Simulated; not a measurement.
# ReO6YSr2, r2SCAN +U: a self-consistent calculation at fixed positions

Program: an electronic-structure code (development build), plane waves with its own PAW datasets. The cell is a slab in vacuum. It was generated, and needn't be a real material.

## Input

Lengths are in Å, energies in eV and positions fractional. Keys for the starting density, mixing and convergence are left out.

```yaml
crystal:
  lattice:
    - [6.050084, 0.0, 0.0]
    - [2.585573, 4.980492, 0.0]
    - [0.0, 0.0, 12.716793]
  atoms:
    - { symbol: Re, position: [0.286583, 0.286374, 0.335808] }
    - { symbol: O, position: [0.797599, 0.291851, 0.051387] }
    - { symbol: O, position: [0.305728, 0.779019, 0.048705] }
    - { symbol: O, position: [0.44986, 0.955372, 0.245579] }
    - { symbol: O, position: [0.953139, 0.459099, 0.246053] }
    - { symbol: O, position: [0.450906, 0.453869, 0.244705] }
    - { symbol: O, position: [0.793258, 0.779519, 0.045841] }
    - { symbol: "Y", position: [0.617584, 0.623275, 0.14594] }
    - { symbol: Sr, position: [0.290504, 0.282786, 0.047082] }
    - { symbol: Sr, position: [0.955606, 0.952743, 0.240936] }
kpoints:
  mp_grid: { grid: [4, 4, 1], shift: [0.0, 0.5, 0.0] }
magnetization:
  spin_polarized: false
scf:
  occupations: { method: fermi_dirac }
  lower_state_search: "off"
hamiltonian:
  pseudopotentials: { kind: paw }
  xc: r2scan
  hubbard:
    projectors: all-electron-ortho-atomic
    sites: [{ species: Re, l: d, u_eff: 1.58 }]
basis:
  ecutwfc: 500
```

## Result

- Free energy: -25257.3526 eV per cell, -2525.7353 eV per atom (its zero depends on the PAW datasets)
- Energy extrapolated to zero smearing: -25257.1875 eV per cell
- Valence electrons: 82
- k-points at the start of the run: 8
- Spin: not polarised

Electrons near each atom are the smooth valence density's integral over a sphere (radii in Å: Re 1.40, O 0.95, Y 1.40, Sr 1.40). The spheres may overlap, only waves up to 11 Å⁻¹ are summed, and the values aren't ionic charges.

| Atom | Electrons |
|---|---|
| Re 1 | 13.44 |
| O 2 | 5.49 |
| O 3 | 5.53 |
| O 4 | 5.65 |
| O 5 | 5.60 |
| O 6 | 5.65 |
| O 7 | 5.47 |
| Y 8 | 9.67 |
| Sr 9 | 7.88 |
| Sr 10 | 7.91 |

Eigenvalues of the Hubbard occupation matrices (for one spin):

- Re 1 5d: 0.28 0.30 0.35 0.84 0.92

Long-wave Fourier components of the smooth valence density, as its integral over the cell times exp(-iG·r), in electrons:

| h k l | d, Å | Re | Im |
|---|---|---|---|
| 0 0 1 | 12.717 | 26.3 | -55.8 |
| 0 0 2 | 6.358 | -12.5 | -13.9 |
| 1 0 0 | 5.370 | -7.84 | -7.33 |
| 0 1 0 | 4.981 | -7.90 | -6.24 |
| 1 1 0 | 4.967 | -10.5 | -2.29 |
| 1 0 1 | 4.947 | -8.02 | 13.6 |
| 1 0 -1 | 4.947 | 3.40 | 2.24 |
| 0 1 1 | 4.638 | -7.45 | 13.9 |
| 0 1 -1 | 4.638 | 2.71 | 2.40 |
| 1 1 1 | 4.626 | 3.12 | 0.37 |
| 1 1 -1 | 4.626 | 5.68 | -15.0 |
| 0 0 3 | 4.239 | 15.3 | 1.41 |
| 1 0 2 | 4.103 | 14.2 | 5.57 |
| 1 0 -2 | 4.103 | -11.9 | 0.07 |

A later search on this cell and these settings reached a state 5.3 meV per atom lower, so the state above isn't the ground state.
